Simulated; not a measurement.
# Cd8Pd8, r2SCAN: a self-consistent calculation at fixed positions

Program: an electronic-structure code (development build), plane waves with its own PAW datasets. The cell is a slab in vacuum. It was generated, and needn't be a real material.

## Input

Lengths are in Å, energies in eV and positions fractional. Keys for the starting density, mixing and convergence are left out.

```yaml
crystal:
  lattice:
    - [3.017402, 0.0, 0.0]
    - [0.001041, -3.628678, 0.0]
    - [0.0, 0.0, 39.77545614]
  atoms:
    - { symbol: Cd, position: [0.011209, 0.025931, 0.21369962] }
    - { symbol: Cd, position: [0.005713, 0.030182, 0.29363149] }
    - { symbol: Cd, position: [0.980492, 0.007142, 0.37217383] }
    - { symbol: Cd, position: [0.966998, 0.066289, 0.44240864] }
    - { symbol: Cd, position: [0.975813, 0.034633, 0.52074001] }
    - { symbol: Cd, position: [0.944858, 0.057109, 0.59316418] }
    - { symbol: Cd, position: [0.976534, 0.075802, 0.67646989] }
    - { symbol: Cd, position: [0.960645, 0.084684, 0.74830605] }
    - { symbol: Pd, position: [0.467592, 0.561399, 0.25692163] }
    - { symbol: Pd, position: [0.483431, 0.505604, 0.32857563] }
    - { symbol: Pd, position: [0.463976, 0.514809, 0.40677991] }
    - { symbol: Pd, position: [0.524976, 0.521068, 0.47823818] }
    - { symbol: Pd, position: [0.480006, 0.596448, 0.55541725] }
    - { symbol: Pd, position: [0.441904, 0.529456, 0.63379692] }
    - { symbol: Pd, position: [0.481084, 0.59767, 0.71626383] }
    - { symbol: Pd, position: [0.448861, 0.629274, 0.78630038] }
kpoints:
  mp_grid: { grid: [6, 5, 1], shift: [0.0, 0.0, 0.0] }
magnetization:
  spin_polarized: false
scf:
  occupations: { method: fermi_dirac }
  lower_state_search: "off"
hamiltonian:
  pseudopotentials: { kind: paw }
  xc: r2scan
efield:
  axis: 3
  dipole_correction: true
basis:
  ecutwfc: 500
```

## Result

- Free energy: -122035.5205 eV per cell, -7627.2200 eV per atom (its zero depends on the PAW datasets)
- Energy extrapolated to zero smearing: -122035.4194 eV per cell
- Valence electrons: 304
- k-points at the start of the run: 16
- Spin: not polarised

Electrons near each atom are the smooth valence density's integral over a sphere (radii in Å: Cd 1.40, Pd 1.40). The spheres may overlap, only waves up to 11 Å⁻¹ are summed, and the values aren't ionic charges.

| Atom | Electrons |
|---|---|
| Cd 1 | 18.68 |
| Cd 2 | 18.97 |
| Cd 3 | 18.92 |
| Cd 4 | 19.04 |
| Cd 5 | 18.95 |
| Cd 6 | 18.90 |
| Cd 7 | 18.85 |
| Cd 8 | 19.00 |
| Pd 9 | 17.32 |
| Pd 10 | 17.34 |
| Pd 11 | 17.47 |
| Pd 12 | 17.36 |
| Pd 13 | 17.43 |
| Pd 14 | 17.25 |
| Pd 15 | 17.44 |
| Pd 16 | 17.18 |

Long-wave Fourier components of the smooth valence density, as its integral over the cell times exp(-iG·r), in electrons:

| h k l | d, Å | Re | Im |
|---|---|---|---|
| 0 0 1 | 39.776 | -149 | -0.21 |
| 0 0 2 | 19.888 | -49.4 | 3.97 |
| 0 0 3 | 13.258 | 24.5 | -6.01 |
| 0 0 4 | 9.944 | 42.0 | 0.29 |
| 0 0 5 | 7.955 | 4.62 | 5.73 |
| 0 0 6 | 6.629 | -30.7 | -1.90 |
| 0 0 7 | 5.682 | -4.23 | -3.05 |
| 0 0 8 | 4.972 | 0.94 | -3.35 |
| 0 0 9 | 4.420 | 13.9 | 9.42 |
| 0 0 10 | 3.978 | 7.88 | -0.49 |
| 0 1 0 | 3.629 | 17.3 | 0.73 |
| 0 0 11 | 3.616 | -6.55 | -8.46 |
| 0 1 1 | 3.614 | -11.7 | -3.77 |
| 0 1 -1 | 3.614 | -0.61 | 15.3 |

This state isn't known to be the ground state.
